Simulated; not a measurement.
# Li3LaBi2, PBE0: a self-consistent calculation at fixed positions

Program: an electronic-structure code (development build), plane waves with its own PAW datasets. The cell matches entry 2020120 of the Crystallography Open Database, at 1.009 times its volume per atom.

## Input

Lengths are in Å, energies in eV and positions fractional. Keys for the starting density, mixing and convergence are left out.

```yaml
crystal:
  lattice:
    - [4.714498, 0.0, 0.0]
    - [-2.357249, 4.082879, 0.0]
    - [0.0, 0.0, 7.564758]
  atoms:
    - { symbol: Li, position: [0.3333, 0.6667, 0.646] }
    - { symbol: Li, position: [0.6667, 0.3333, 0.354] }
    - { symbol: Li, position: [0.0, 0.0, 0.5] }
    - { symbol: La, position: [0.0, 0.0, 0.0] }
    - { symbol: Bi, position: [0.3333, 0.6667, 0.25575] }
    - { symbol: Bi, position: [0.6667, 0.3333, 0.74425] }
kpoints:
  mp_grid: { grid: [3, 3, 1], shift: [0, 0, 0] }
magnetization:
  spin_polarized: false
scf:
  occupations: { method: fermi_dirac }
hamiltonian:
  pseudopotentials: { kind: paw }
  xc: pbe0
basis:
  ecutwfc: 420
```

## Result

The hybrid ran on the mesh above. Its free energy and density were then corrected to a 5×5×3 mesh, by adding the change that a PBE run showed between the two meshes.

- Free energy: -31667.4413 eV per cell, -5277.9069 eV per atom (its zero depends on the PAW datasets)
- Valence electrons: 50
- k-points at the start of the run: 4
- Spin: not polarised

Electrons near each atom are the smooth valence density's integral over a sphere (radii in Å: Li 1.40, La 1.40, Bi 1.40). The spheres may overlap, only waves up to 11 Å⁻¹ are summed, and the values aren't ionic charges.

| Atom | Electrons |
|---|---|
| Li 1 | 2.72 |
| Li 2 | 2.72 |
| Li 3 | 2.48 |
| La 4 | 8.08 |
| Bi 5 | 13.04 |
| Bi 6 | 13.04 |

Long-wave Fourier components of the smooth valence density, as its integral over the cell times exp(-iG·r), in electrons:

| h k l | d, Å | Re | Im |
|---|---|---|---|
| 0 0 1 | 7.565 | 2.15 | 0.00 |
| 1 0 0 | 4.083 | -4.56 | 0.00 |
| 0 1 0 | 4.083 | -4.56 | 0.00 |
| 1 -1 0 | 4.083 | -4.57 | 0.00 |
| 0 0 2 | 3.782 | -13.3 | 0.00 |
| 1 0 1 | 3.593 | -8.91 | 0.00 |
| 1 0 -1 | 3.593 | 18.3 | 0.00 |
| 0 1 1 | 3.593 | 18.3 | 0.00 |
| 0 1 -1 | 3.593 | -8.91 | 0.00 |
| 1 -1 1 | 3.593 | 18.3 | 0.00 |
| 1 -1 -1 | 3.593 | -8.91 | 0.00 |
| 0 1 2 | 2.775 | 14.9 | 0.00 |
| 0 1 -2 | 2.775 | 10.7 | 0.00 |
| 1 0 2 | 2.775 | 10.7 | 0.00 |

This state isn't known to be the ground state.
